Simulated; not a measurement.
# BaTi2O3, a composed functional: a self-consistent calculation at fixed positions

Program: an electronic-structure code (development build), plane waves with its own PAW datasets. The cell is a known structure type with other elements put in, at an estimated volume. It was generated, and needn't be a real material.

## Input

Lengths are in Å, energies in eV and positions fractional. Keys for the starting density, mixing and convergence are left out.

```yaml
crystal:
  lattice:
    - [0.0, 0.0, 3.56316903]
    - [0.0, -4.39878841, 0.0]
    - [5.50074201, 2.19939371, -1.78158402]
  atoms:
    - { symbol: Ba, position: [0.5, 0.0, 0.0] }
    - { symbol: Ti, position: [0.1883, 0.6883, 0.3766] }
    - { symbol: Ti, position: [0.8117, 0.3117, 0.6234] }
    - { symbol: O, position: [0.203, 0.203, 0.406] }
    - { symbol: O, position: [0.797, 0.797, 0.594] }
    - { symbol: O, position: [0.0, 0.5, 0.0] }
kpoints:
  mp_grid: { grid: [5, 5, 3], shift: [0.0, 0.5, 0.0] }
magnetization:
  spin_polarized: false
scf:
  occupations: { method: fermi_dirac }
  lower_state_search: "off"
hamiltonian:
  pseudopotentials: { kind: paw }
  xc:
    exchange: { pbe: { weight: 1.0, kappa: 1.153, mu: 0.2412 } }
    correlation: { pbe: { weight: 1.0, beta: 0.0885 } }
basis:
  ecutwfc: 420
```

## Result

- Free energy: -12695.2022 eV per cell, -2115.8670 eV per atom (its zero depends on the PAW datasets)
- Energy extrapolated to zero smearing: -12695.1279 eV per cell
- Valence electrons: 52
- k-points at the start of the run: 38
- Spin: not polarised

Electrons near each atom are the smooth valence density's integral over a sphere (radii in Å: Ba 1.40, Ti 1.40, O 0.95). The spheres may overlap, only waves up to 11 Å⁻¹ are summed, and the values aren't ionic charges.

| Atom | Electrons |
|---|---|
| Ba 1 | 7.50 |
| Ti 2 | 11.04 |
| Ti 3 | 11.04 |
| O 4 | 5.67 |
| O 5 | 5.67 |
| O 6 | 5.65 |

Long-wave Fourier components of the smooth valence density, as its integral over the cell times exp(-iG·r), in electrons:

| h k l | d, Å | Re | Im |
|---|---|---|---|
| 0 0 1 | 5.501 | -10.9 | 0.00 |
| 0 1 -1 | 4.084 | -3.53 | 0.00 |
| 0 1 0 | 4.084 | -3.53 | 0.00 |
| 1 0 -1 | 3.390 | 9.36 | 0.00 |
| 1 0 0 | 3.390 | 9.36 | 0.00 |
| 0 1 1 | 2.817 | 4.76 | 0.00 |
| 0 1 -2 | 2.817 | 4.76 | 0.00 |
| 1 1 -1 | 2.769 | -12.3 | 0.00 |
| 1 -1 0 | 2.769 | -12.3 | 0.00 |
| 0 0 2 | 2.750 | 10.6 | 0.00 |
| 1 0 1 | 2.555 | -16.2 | 0.00 |
| 1 0 -2 | 2.555 | -16.2 | 0.00 |
| 1 1 0 | 2.473 | -3.66 | 0.00 |
| 1 1 -2 | 2.473 | -3.66 | 0.00 |

This state isn't known to be the ground state.
